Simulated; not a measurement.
# B2Co2Y, PBE: a self-consistent calculation at fixed positions

Program: an electronic-structure code (development build), plane waves with its own PAW datasets. The cell is a known structure type with other elements put in, then strained and with its atoms displaced. It was generated, and needn't be a real material.

## Input

Lengths are in Å, energies in eV and positions fractional. Keys for the starting density, mixing and convergence are left out.

```yaml
crystal:
  lattice:
    - [0.025184, 3.661886, 0.09389]
    - [3.636064, 0.025184, 0.013138]
    - [1.812766, 1.715917, -4.883223]
  atoms:
    - { symbol: B, position: [0.358129, 0.376, 0.250665] }
    - { symbol: B, position: [0.619186, 0.627758, 0.749621] }
    - { symbol: Co, position: [0.750387, 0.262214, 0.50444] }
    - { symbol: Co, position: [0.255577, 0.752513, 0.500485] }
    - { symbol: "Y", position: [0.005262, 0.006621, 0.004768] }
kpoints:
  mp_grid: { grid: [5, 5, 4], shift: [0.0, 0.5, 0.0] }
magnetization:
  spin_polarized: false
scf:
  occupations: { method: fermi_dirac }
  lower_state_search: "off"
hamiltonian:
  pseudopotentials: { kind: paw }
  xc: pbe
basis:
  ecutwfc: 420
```

## Result

- Free energy: -14414.5955 eV per cell, -2882.9191 eV per atom (its zero depends on the PAW datasets)
- Energy extrapolated to zero smearing: -14414.5392 eV per cell
- Valence electrons: 51
- k-points at the start of the run: 51
- Spin: not polarised

Electrons near each atom are the smooth valence density's integral over a sphere (radii in Å: B 1.15, Co 1.39, Y 1.40). The spheres may overlap, only waves up to 11 Å⁻¹ are summed, and the values aren't ionic charges.

| Atom | Electrons |
|---|---|
| B 1 | 2.65 |
| B 2 | 2.65 |
| Co 3 | 16.96 |
| Co 4 | 16.98 |
| Y 5 | 8.92 |

Long-wave Fourier components of the smooth valence density, as its integral over the cell times exp(-iG·r), in electrons:

| h k l | d, Å | Re | Im |
|---|---|---|---|
| 0 0 1 | 4.932 | -22.2 | 0.23 |
| 1 0 0 | 3.489 | 3.43 | -0.37 |
| 0 1 0 | 3.419 | 2.91 | -0.19 |
| 0 1 1 | 3.404 | 4.84 | -0.47 |
| 1 0 1 | 3.374 | 3.71 | -0.56 |
| 1 1 1 | 2.596 | -16.7 | 1.55 |
| 1 -1 0 | 2.561 | -16.7 | -0.42 |
| 1 0 -1 | 2.510 | 6.23 | 0.09 |
| 0 0 2 | 2.466 | 24.4 | -0.94 |
| 0 1 -1 | 2.447 | 5.69 | -0.08 |
| 0 1 2 | 2.430 | 3.95 | -0.32 |
| 1 0 2 | 2.385 | 5.15 | -0.28 |
| 1 1 0 | 2.337 | 25.2 | -1.69 |
| 1 -1 -1 | 2.303 | 24.8 | 1.05 |

This state isn't known to be the ground state.
